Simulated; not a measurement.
# O8Ag2La2Ti2, r2SCAN: a self-consistent calculation at fixed positions

Program: an electronic-structure code (development build), plane waves with its own PAW datasets. The cell is strained, with displaced atoms. It was generated, and needn't be a real material.

## Input

Lengths are in Å, energies in eV and positions fractional. Keys for the starting density, mixing and convergence are left out.

```yaml
crystal:
  lattice:
    - [3.572051, -0.060646, -0.03613]
    - [-0.060646, 3.803981, -0.038821]
    - [-0.128001, -0.137533, 13.296155]
  atoms:
    - { symbol: O, position: [0.974599, 0.979178, 0.242984] }
    - { symbol: O, position: [0.499591, 0.507337, 0.241876] }
    - { symbol: O, position: [0.497787, 0.51464, 0.753199] }
    - { symbol: O, position: [0.996168, 0.997625, 0.757547] }
    - { symbol: Ag, position: [0.01448, 0.518215, 0.590231] }
    - { symbol: Ag, position: [0.494597, 0.999924, 0.41253] }
    - { symbol: La, position: [0.027178, 0.497786, 0.8839] }
    - { symbol: La, position: [0.528603, 0.998357, 0.116256] }
    - { symbol: Ti, position: [0.983123, 0.495024, 0.274226] }
    - { symbol: Ti, position: [0.505966, 0.010065, 0.725315] }
    - { symbol: O, position: [0.027494, 0.519167, 0.071363] }
    - { symbol: O, position: [0.503116, 0.994874, 0.924601] }
    - { symbol: O, position: [0.99652, 0.508693, 0.406927] }
    - { symbol: O, position: [0.511279, 0.999886, 0.596317] }
kpoints:
  mp_grid: { grid: [5, 5, 2], shift: [0.0, 0.5, 0.0] }
magnetization:
  spin_polarized: false
scf:
  occupations: { method: fermi_dirac, width: 0.0359 }
  lower_state_search: "off"
hamiltonian:
  pseudopotentials: { kind: paw }
  xc: r2scan
basis:
  ecutwfc: 500
```

## Result

- Free energy: -37311.9492 eV per cell, -2665.1392 eV per atom (its zero depends on the PAW datasets)
- Energy extrapolated to zero smearing: -37311.9492 eV per cell
- Valence electrons: 132
- k-points at the start of the run: 26
- Spin: not polarised

Electrons near each atom are the smooth valence density's integral over a sphere (radii in Å: O 0.95, Ag 1.40, La 1.40, Ti 1.40). The spheres may overlap, only waves up to 11 Å⁻¹ are summed, and the values aren't ionic charges.

| Atom | Electrons |
|---|---|
| O 1 | 5.84 |
| O 2 | 5.90 |
| O 3 | 5.83 |
| O 4 | 5.90 |
| Ag 5 | 17.84 |
| Ag 6 | 17.83 |
| La 7 | 8.22 |
| La 8 | 8.24 |
| Ti 9 | 12.69 |
| Ti 10 | 12.85 |
| O 11 | 5.66 |
| O 12 | 5.66 |
| O 13 | 5.67 |
| O 14 | 5.71 |

Long-wave Fourier components of the smooth valence density, as the integral over the cell of the density times exp(-iG·r), in electrons:

| h k l | d, Å | Re | Im |
|---|---|---|---|
| 0 0 1 | 13.292 | -17.8 | 0.52 |
| 0 0 2 | 6.646 | -14.5 | -0.55 |
| 0 0 3 | 4.431 | 5.39 | -0.09 |
| 0 1 0 | 3.802 | 0.12 | 3.38 |
| 0 1 -1 | 3.676 | -0.27 | -4.84 |
| 0 1 1 | 3.635 | 0.06 | 3.38 |
| 1 0 0 | 3.570 | -0.22 | -0.03 |
| 1 0 -1 | 3.466 | -2.07 | 4.44 |
| 1 0 1 | 3.430 | 2.51 | -3.87 |
| 0 1 -2 | 3.330 | -1.44 | -8.85 |
| 0 0 4 | 3.323 | -3.88 | 1.34 |
| 0 1 2 | 3.271 | 1.71 | 9.99 |
| 1 0 -2 | 3.172 | -0.24 | 6.17 |
| 1 0 2 | 3.119 | 0.23 | -11.8 |

This state isn't known to be the ground state.
